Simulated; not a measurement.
# Pr8Pd4, PBE +U: a self-consistent calculation at fixed positions

Program: an electronic-structure code (development build), plane waves with its own PAW datasets. The cell is a known structure type with other elements put in, at an estimated volume. It was generated, and needn't be a real material.

## Input

Lengths are in Å, energies in eV and positions fractional. Keys for the starting density, mixing and convergence are left out.

```yaml
crystal:
  lattice:
    - [0.0, 0.0, 11.83331932]
    - [3.64090587, -3.64090587, 2.95832933]
    - [3.64090587, 3.64090587, -2.95832933]
  atoms:
    - { symbol: Pr, position: [0.33175, 0.5, 0.827], spin: 2.0 }
    - { symbol: Pr, position: [0.83175, 0.5, 0.827], spin: 2.0 }
    - { symbol: Pr, position: [0.08175, 0.173, 0.5], spin: 2.0 }
    - { symbol: Pr, position: [0.58175, 0.173, 0.5], spin: 2.0 }
    - { symbol: Pr, position: [0.16825, 0.5, 0.173], spin: 2.0 }
    - { symbol: Pr, position: [0.66825, 0.5, 0.173], spin: 2.0 }
    - { symbol: Pr, position: [0.41825, 0.827, 0.5], spin: 2.0 }
    - { symbol: Pr, position: [0.91825, 0.827, 0.5], spin: 2.0 }
    - { symbol: Pd, position: [0.125, 0.0, 0.0], spin: 1.0 }
    - { symbol: Pd, position: [0.625, 0.0, 0.0], spin: 1.0 }
    - { symbol: Pd, position: [0.375, 0.0, 0.0], spin: 1.0 }
    - { symbol: Pd, position: [0.875, 0.0, 0.0], spin: 1.0 }
kpoints:
  mp_grid: { grid: [2, 4, 4], shift: [0.0, 0.5, 0.5] }
magnetization:
  spin_polarized: true
scf:
  occupations: { method: fermi_dirac }
hamiltonian:
  pseudopotentials: { kind: paw }
  xc: pbe
  hubbard:
    projectors: all-electron-ortho-atomic
    sites:
      - { species: Pd, l: d, u_eff: 0.68 }
      - { species: Pr, l: f, u_eff: 4.42 }
basis:
  ecutwfc: 420
```

## Result

- Free energy: -83367.5356 eV per cell, -6947.2946 eV per atom (its zero depends on the PAW datasets)
- Energy extrapolated to zero smearing: -83367.2873 eV per cell
- Valence electrons: 176
- k-points at the start of the run: 12
- Spin: collinear
- Total spin moment of the cell: about 19.8 μB

Electrons near each atom are the smooth valence density's integral over a sphere (radii in Å: Pr 1.40, Pd 1.40). The spheres may overlap, only waves up to 11 Å⁻¹ are summed, and the values aren't ionic charges. The spin moments are the program's own, from other spheres that don't overlap.

| Atom | Electrons | Spin moment, μB |
|---|---|---|
| Pr 1 | 10.47 | 2.17 |
| Pr 2 | 10.47 | 2.17 |
| Pr 3 | 10.47 | 2.17 |
| Pr 4 | 10.47 | 2.17 |
| Pr 5 | 10.47 | 2.17 |
| Pr 6 | 10.47 | 2.17 |
| Pr 7 | 10.47 | 2.17 |
| Pr 8 | 10.47 | 2.17 |
| Pd 9 | 17.35 | 0.01 |
| Pd 10 | 17.35 | 0.01 |
| Pd 11 | 17.35 | 0.01 |
| Pd 12 | 17.35 | 0.01 |

Long-wave Fourier components of the smooth valence density, as its integral over the cell times exp(-iG·r), in electrons:

| h k l | d, Å | Re | Im |
|---|---|---|---|
| 0 0 1 | 5.149 | 41.5 | 0.00 |
| 0 1 0 | 5.149 | 41.5 | 0.00 |
| 0 1 1 | 3.641 | 27.1 | 0.00 |
| 0 1 -1 | 3.641 | 27.1 | 0.00 |
| 4 1 -1 | 2.958 | -2.66 | 0.00 |
| 2 0 1 | 2.853 | -31.3 | 0.00 |
| 2 -1 0 | 2.853 | 31.3 | 0.00 |
| 2 1 1 | 2.853 | 31.3 | 0.00 |
| 2 -1 -1 | 2.853 | -31.3 | 0.00 |
| 2 0 -2 | 2.853 | 31.3 | 0.00 |
| 2 2 0 | 2.853 | -31.3 | 0.00 |
| 2 1 -2 | 2.853 | -31.3 | 0.00 |
| 2 2 -1 | 2.853 | 31.3 | 0.00 |
| 0 0 2 | 2.575 | 48.2 | 0.00 |

This state isn't known to be the ground state. An open f shell has many self-consistent states, and a run often ends in a higher one.
